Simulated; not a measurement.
# In4Au2Ca2, r2SCAN: a self-consistent calculation at fixed positions

Program: an electronic-structure code (development build), plane waves with its own PAW datasets. The cell is a known structure type with other elements put in, at an estimated volume, with no exact symmetry. It was generated, and needn't be a real material.

## Input

Lengths are in Å, energies in eV and positions fractional. Keys for the starting density, mixing and convergence are left out.

```yaml
crystal:
  lattice:
    - [4.49946979, 0.06856376, 0.04921572]
    - [2.16899342, -5.21695135, 0.032952]
    - [-0.08193085, 0.01179531, -8.15664975]
  atoms:
    - { symbol: In, position: [0.296531, 0.278361, 0.930121] }
    - { symbol: In, position: [0.585732, 0.72509, 0.421485] }
    - { symbol: In, position: [0.609009, 0.672239, 0.073708] }
    - { symbol: In, position: [0.314482, 0.287665, 0.568861] }
    - { symbol: Au, position: [0.780107, 0.405916, 0.777689] }
    - { symbol: Au, position: [0.231195, 0.580849, 0.256904] }
    - { symbol: Ca, position: [0.0821, 0.837724, 0.756908] }
    - { symbol: Ca, position: [0.850765, 0.172639, 0.281598] }
kpoints:
  mp_grid: { grid: [4, 4, 3], shift: [0.0, 0.0, 0.0] }
magnetization:
  spin_polarized: false
scf:
  occupations: { method: fermi_dirac }
  lower_state_search: "off"
hamiltonian:
  pseudopotentials: { kind: paw }
  xc: r2scan
basis:
  ecutwfc: 500
```

## Result

- Free energy: -52420.4891 eV per cell, -6552.5611 eV per atom (its zero depends on the PAW datasets)
- Energy extrapolated to zero smearing: -52420.4344 eV per cell
- Valence electrons: 110
- k-points at the start of the run: 26
- Spin: not polarised

Electrons near each atom are the smooth valence density's integral over a sphere (radii in Å: In 1.40, Au 1.40, Ca 1.40). The spheres may overlap, only waves up to 11 Å⁻¹ are summed, and the values aren't ionic charges.

| Atom | Electrons |
|---|---|
| In 1 | 11.60 |
| In 2 | 11.64 |
| In 3 | 11.62 |
| In 4 | 11.50 |
| Au 5 | 18.04 |
| Au 6 | 18.13 |
| Ca 7 | 8.40 |
| Ca 8 | 8.44 |

Long-wave Fourier components of the smooth valence density, as its integral over the cell times exp(-iG·r), in electrons:

| h k l | d, Å | Re | Im |
|---|---|---|---|
| 0 0 1 | 8.155 | 1.05 | -0.98 |
| 0 1 0 | 5.249 | -30.7 | -2.33 |
| 0 1 -1 | 4.421 | -24.2 | -3.49 |
| 0 1 1 | 4.407 | 15.4 | 1.29 |
| 1 0 0 | 4.181 | -7.49 | -4.96 |
| 1 1 0 | 4.089 | 2.68 | -5.73 |
| 0 0 2 | 4.078 | -18.3 | 9.91 |
| 1 0 -1 | 3.748 | 8.26 | -4.52 |
| 1 0 1 | 3.693 | -5.66 | 9.41 |
| 1 1 -1 | 3.686 | -9.05 | 0.41 |
| 1 1 1 | 3.625 | 9.64 | -8.60 |
| 0 1 -2 | 3.226 | 7.32 | -0.35 |
| 0 1 2 | 3.215 | 12.5 | -1.98 |
| 1 0 -2 | 2.946 | -17.9 | -7.07 |

This state isn't known to be the ground state.
